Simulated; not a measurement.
# F6SCs3, HSE06: a self-consistent calculation at fixed positions

Program: an electronic-structure code (development build), plane waves with its own PAW datasets. The cell is a known structure type with other elements put in, at an estimated volume. It was generated, and needn't be a real material.

## Input

Lengths are in Å, energies in eV and positions fractional. Keys for the starting density, mixing and convergence are left out.

```yaml
crystal:
  lattice:
    - [0.0, 6.761109, 0.0]
    - [6.761109, 0.0, 0.0]
    - [3.380555, 3.380555, -4.799491]
  atoms:
    - { symbol: F, position: [0.0, 0.29, 0.0] }
    - { symbol: F, position: [0.29, 0.0, 0.0] }
    - { symbol: F, position: [0.0, 0.71, 0.0] }
    - { symbol: F, position: [0.71, 0.0, 0.0] }
    - { symbol: S, position: [0.0, 0.0, 0.0] }
    - { symbol: F, position: [0.21, 0.21, 0.58] }
    - { symbol: F, position: [0.79, 0.79, 0.42] }
    - { symbol: Cs, position: [0.5, 0.5, 0.0] }
    - { symbol: Cs, position: [0.75, 0.25, 0.5] }
    - { symbol: Cs, position: [0.25, 0.75, 0.5] }
kpoints:
  mp_grid: { grid: [2, 2, 2], shift: [0, 0, 0] }
magnetization:
  spin_polarized: false
scf:
  occupations: { method: fermi_dirac }
hamiltonian:
  pseudopotentials: { kind: paw }
  xc: hse06
basis:
  ecutwfc: 420
```

## Result

The hybrid ran on the mesh above. Its free energy and density were then corrected to a 3×3×4 mesh, by adding the change that a PBE run showed between the two meshes.

- Free energy: -22779.4318 eV per cell, -2277.9432 eV per atom (its zero depends on the PAW datasets)
- Valence electrons: 75
- k-points at the start of the run: 4
- Spin: not polarised

Electrons near each atom are the smooth valence density's integral over a sphere (radii in Å: F 0.96, S 1.32, Cs 1.40). The spheres may overlap, only waves up to 11 Å⁻¹ are summed, and the values aren't ionic charges.

| Atom | Electrons |
|---|---|
| F 1 | 6.70 |
| F 2 | 6.70 |
| F 3 | 6.70 |
| F 4 | 6.70 |
| S 5 | 5.20 |
| F 6 | 6.71 |
| F 7 | 6.71 |
| Cs 8 | 6.70 |
| Cs 9 | 6.72 |
| Cs 10 | 6.72 |

Long-wave Fourier components of the smooth valence density, as its integral over the cell times exp(-iG·r), in electrons:

| h k l | d, Å | Re | Im |
|---|---|---|---|
| 0 1 0 | 5.528 | 11.4 | 0.00 |
| 0 1 1 | 5.528 | 11.4 | 0.00 |
| 1 0 0 | 5.528 | 11.4 | 0.00 |
| 1 0 1 | 5.528 | 11.4 | 0.00 |
| 0 0 1 | 4.800 | 12.6 | 0.00 |
| 1 -1 0 | 4.781 | 4.89 | 0.00 |
| 1 1 1 | 4.781 | 4.89 | 0.00 |
| 1 1 2 | 3.387 | -2.28 | 0.00 |
| 1 -1 1 | 3.387 | -2.28 | 0.00 |
| 1 -1 -1 | 3.387 | -2.28 | 0.00 |
| 1 1 0 | 3.387 | -2.28 | 0.00 |
| 0 2 1 | 3.381 | 27.3 | 0.00 |
| 2 0 1 | 3.381 | 27.3 | 0.00 |
| 0 1 2 | 2.892 | -0.07 | 0.00 |

This state isn't known to be the ground state.
